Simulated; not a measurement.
# O3LaV, HSE06: a self-consistent calculation at fixed positions

Program: an electronic-structure code (development build), plane waves with its own PAW datasets. The cell matches entry 4124856 of the Crystallography Open Database, at 1.011 times its volume per atom.

## Input

Lengths are in Å, energies in eV and positions fractional. Keys for the starting density, mixing and convergence are left out.

```yaml
crystal:
  lattice:
    - [3.92469, 0.0, 0.0]
    - [0.0, 3.92469, 0.0]
    - [0.0, 0.0, 3.92469]
  atoms:
    - { symbol: O, position: [0.5, 0.5, 0.0] }
    - { symbol: O, position: [0.0, 0.5, 0.5] }
    - { symbol: O, position: [0.5, 0.0, 0.5] }
    - { symbol: La, position: [0.0, 0.0, 0.0] }
    - { symbol: V, position: [0.5, 0.5, 0.5], spin: 2.0 }
kpoints:
  mp_grid: { grid: [5, 5, 5], shift: [0, 0, 0] }
magnetization:
  spin_polarized: true
scf:
  occupations: { method: methfessel_paxton, width: 0.0568 }
hamiltonian:
  pseudopotentials: { kind: paw }
  xc: hse06
basis:
  ecutwfc: 420
```

## Result

- Free energy: -10875.1994 eV per cell, -2175.0399 eV per atom (its zero depends on the PAW datasets)
- Energy extrapolated to zero smearing: -10875.1994 eV per cell
- Valence electrons: 42
- k-points at the start of the run: 10
- Spin: collinear
- Total spin moment of the cell: about 2.0 μB

Electrons near each atom are the smooth valence density's integral over a sphere (radii in Å: O 0.95, La 1.40, V 1.40). The spheres may overlap, only waves up to 11 Å⁻¹ are summed, and the values aren't ionic charges. The spin moments are the program's own, from other spheres that don't overlap.

| Atom | Electrons | Spin moment, μB |
|---|---|---|
| O 1 | 5.78 | 0.02 |
| O 2 | 5.78 | 0.02 |
| O 3 | 5.78 | 0.02 |
| La 4 | 8.01 | 0.02 |
| V 5 | 13.23 | 1.48 |

Long-wave Fourier components of the smooth valence density, as the integral over the cell of the density times exp(-iG·r), in electrons:

| h k l | d, Å | Re | Im |
|---|---|---|---|
| 0 0 1 | 3.925 | -9.14 | 0.00 |
| 0 1 0 | 3.925 | -9.14 | 0.00 |
| 1 0 0 | 3.925 | -9.14 | 0.00 |
| 0 1 1 | 2.775 | 6.98 | 0.00 |
| 0 1 -1 | 2.775 | 6.87 | 0.00 |
| 1 0 1 | 2.775 | 6.87 | 0.00 |
| 1 0 -1 | 2.775 | 6.98 | 0.00 |
| 1 1 0 | 2.775 | 6.87 | 0.00 |
| 1 -1 0 | 2.775 | 6.98 | 0.00 |
| 1 1 1 | 2.266 | 6.37 | 0.00 |
| 1 1 -1 | 2.266 | 6.37 | 0.00 |
| 1 -1 1 | 2.266 | 6.37 | 0.00 |
| 1 -1 -1 | 2.266 | 6.28 | 0.00 |
| 0 0 2 | 1.962 | 15.7 | 0.00 |

This state isn't known to be the ground state. A hybrid can settle in a wrong state on a partly filled d or f shell, so these values are doubtful.
